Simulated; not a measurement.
# Yb4In2Ge4, PBE +U: a self-consistent calculation at fixed positions

Program: an electronic-structure code (development build), plane waves with its own PAW datasets. The cell is strained, with displaced atoms. It was generated, and needn't be a real material.

## Input

Lengths are in Å, energies in eV and positions fractional. Keys for the starting density, mixing and convergence are left out.

```yaml
crystal:
  lattice:
    - [7.148225, -0.001058, -6.0e-06]
    - [-0.001058, 7.144514, -0.001219]
    - [-3.0e-06, -0.000729, 4.273628]
  atoms:
    - { symbol: Yb, position: [0.191935, 0.699209, 0.453573] }
    - { symbol: Yb, position: [0.394068, 0.178212, 0.495815] }
    - { symbol: Yb, position: [0.840351, 0.311546, 0.506778] }
    - { symbol: Yb, position: [0.704241, 0.813674, 0.534478] }
    - { symbol: In, position: [0.01178, 0.029516, 0.934583] }
    - { symbol: In, position: [0.487343, 0.488339, 0.997306] }
    - { symbol: Ge, position: [0.360218, 0.849582, 0.970504] }
    - { symbol: Ge, position: [0.127036, 0.36898, 0.973714] }
    - { symbol: Ge, position: [0.596197, 0.109885, 0.964851] }
    - { symbol: Ge, position: [0.843695, 0.627576, 0.106838] }
kpoints:
  mp_grid: { grid: [3, 3, 4], shift: [0.5, 0.5, 0.5] }
magnetization:
  spin_polarized: true
scf:
  occupations: { method: fermi_dirac }
hamiltonian:
  pseudopotentials: { kind: paw }
  xc: pbe
  hubbard:
    projectors: all-electron-ortho-atomic
    sites: [{ species: Yb, l: f, u_eff: 4.87 }]
basis:
  ecutwfc: 420
```

## Result

- Free energy: -83556.5965 eV per cell, -8355.6596 eV per atom (its zero depends on the PAW datasets)
- Energy extrapolated to zero smearing: -83556.5272 eV per cell
- Valence electrons: 178
- k-points at the start of the run: 18
- Spin: collinear, with every site's spin moment under 0.01 μB

Electrons near each atom are the smooth valence density's integral over a sphere (radii in Å: Yb 1.40, In 1.40, Ge 1.40). The spheres may overlap, only waves up to 11 Å⁻¹ are summed, and the values aren't ionic charges.

| Atom | Electrons |
|---|---|
| Yb 1 | 22.27 |
| Yb 2 | 22.34 |
| Yb 3 | 22.21 |
| Yb 4 | 22.28 |
| In 5 | 11.58 |
| In 6 | 11.57 |
| Ge 7 | 13.22 |
| Ge 8 | 13.05 |
| Ge 9 | 13.25 |
| Ge 10 | 13.10 |

Long-wave Fourier components of the smooth valence density, as its integral over the cell times exp(-iG·r), in electrons:

| h k l | d, Å | Re | Im |
|---|---|---|---|
| 1 0 0 | 7.148 | -6.59 | 2.66 |
| 0 1 0 | 7.144 | 2.58 | 0.05 |
| 1 -1 0 | 5.054 | -20.6 | -3.03 |
| 1 1 0 | 5.053 | -14.9 | 3.94 |
| 0 0 1 | 4.274 | -15.7 | 2.31 |
| 0 1 -1 | 3.668 | -10.5 | -14.1 |
| 1 0 -1 | 3.668 | 1.73 | -4.45 |
| 1 0 1 | 3.668 | -3.06 | -13.5 |
| 0 1 1 | 3.667 | 6.21 | 10.8 |
| 2 0 0 | 3.574 | -17.4 | 11.9 |
| 0 2 0 | 3.572 | -37.2 | -1.64 |
| 1 -1 1 | 3.264 | 3.32 | 11.8 |
| 1 1 -1 | 3.263 | 3.79 | -9.29 |
| 1 -1 -1 | 3.263 | 26.0 | 1.69 |

This state isn't known to be the ground state.
